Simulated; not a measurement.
# NaBa2ReO6, PBE: a self-consistent calculation at fixed positions

Program: an electronic-structure code (development build), plane waves with its own PAW datasets. The cell is a slab in vacuum. It was generated, and needn't be a real material.

## Input

Lengths are in Å, energies in eV and positions fractional. Keys for the starting density, mixing and convergence are left out.

```yaml
crystal:
  lattice:
    - [5.998722, 0.0, 0.0]
    - [3.074149, -5.09232, 0.0]
    - [0.0, 0.0, 20.91379437]
  atoms:
    - { symbol: Na, position: [0.694503, 0.704129, 0.52292156] }
    - { symbol: Ba, position: [0.344985, 0.377239, 0.46833246] }
    - { symbol: Ba, position: [0.016836, 0.03433, 0.58515595] }
    - { symbol: Re, position: [0.044534, 0.031234, 0.40643031] }
    - { symbol: O, position: [0.891345, 0.340685, 0.46472152] }
    - { symbol: O, position: [0.497053, 0.53347, 0.59356969] }
    - { symbol: O, position: [0.513328, 0.089424, 0.59110011] }
    - { symbol: O, position: [0.863778, 0.899184, 0.45911788] }
    - { symbol: O, position: [0.314477, 0.902967, 0.46549448] }
    - { symbol: O, position: [0.06217, 0.537107, 0.5923786] }
kpoints:
  mp_grid: { grid: [4, 4, 1], shift: [0.0, 0.0, 0.0] }
magnetization:
  spin_polarized: false
scf:
  occupations: { method: fermi_dirac, width: 0.0184 }
  lower_state_search: "off"
hamiltonian:
  pseudopotentials: { kind: paw }
  xc: pbe
efield:
  axis: 3
  dipole_correction: true
basis:
  ecutwfc: 420
```

## Result

- Free energy: -27650.1293 eV per cell, -2765.0129 eV per atom (its zero depends on the PAW datasets)
- Energy extrapolated to zero smearing: -27650.1110 eV per cell
- Valence electrons: 80
- k-points at the start of the run: 10
- Spin: not polarised

Electrons near each atom are the smooth valence density's integral over a sphere (radii in Å: Na 1.40, Ba 1.40, Re 1.40, O 0.95). The spheres may overlap, only waves up to 11 Å⁻¹ are summed, and the values aren't ionic charges.

| Atom | Electrons |
|---|---|
| Na 1 | 8.51 |
| Ba 2 | 7.33 |
| Ba 3 | 7.30 |
| Re 4 | 13.79 |
| O 5 | 5.55 |
| O 6 | 5.29 |
| O 7 | 5.29 |
| O 8 | 5.55 |
| O 9 | 5.63 |
| O 10 | 5.29 |

Long-wave Fourier components of the smooth valence density, as its integral over the cell times exp(-iG·r), in electrons:

| h k l | d, Å | Re | Im |
|---|---|---|---|
| 0 0 1 | 20.914 | -71.4 | 1.95 |
| 0 0 2 | 10.457 | 49.1 | -2.40 |
| 0 0 3 | 6.971 | -21.6 | 0.29 |
| 0 0 4 | 5.228 | -1.90 | 4.34 |
| 1 1 0 | 5.202 | 7.81 | -5.65 |
| 1 0 0 | 5.136 | 11.2 | -1.01 |
| 0 1 0 | 5.092 | 10.7 | 0.71 |
| 1 1 1 | 5.048 | -9.79 | -0.43 |
| 1 1 -1 | 5.048 | -1.49 | 11.0 |
| 1 0 1 | 4.987 | -11.0 | -7.37 |
| 1 0 -1 | 4.987 | -7.35 | 7.47 |
| 0 1 1 | 4.948 | -10.5 | -8.88 |
| 0 1 -1 | 4.948 | -7.04 | 6.20 |
| 1 1 2 | 4.657 | 6.61 | 5.04 |

This state isn't known to be the ground state.
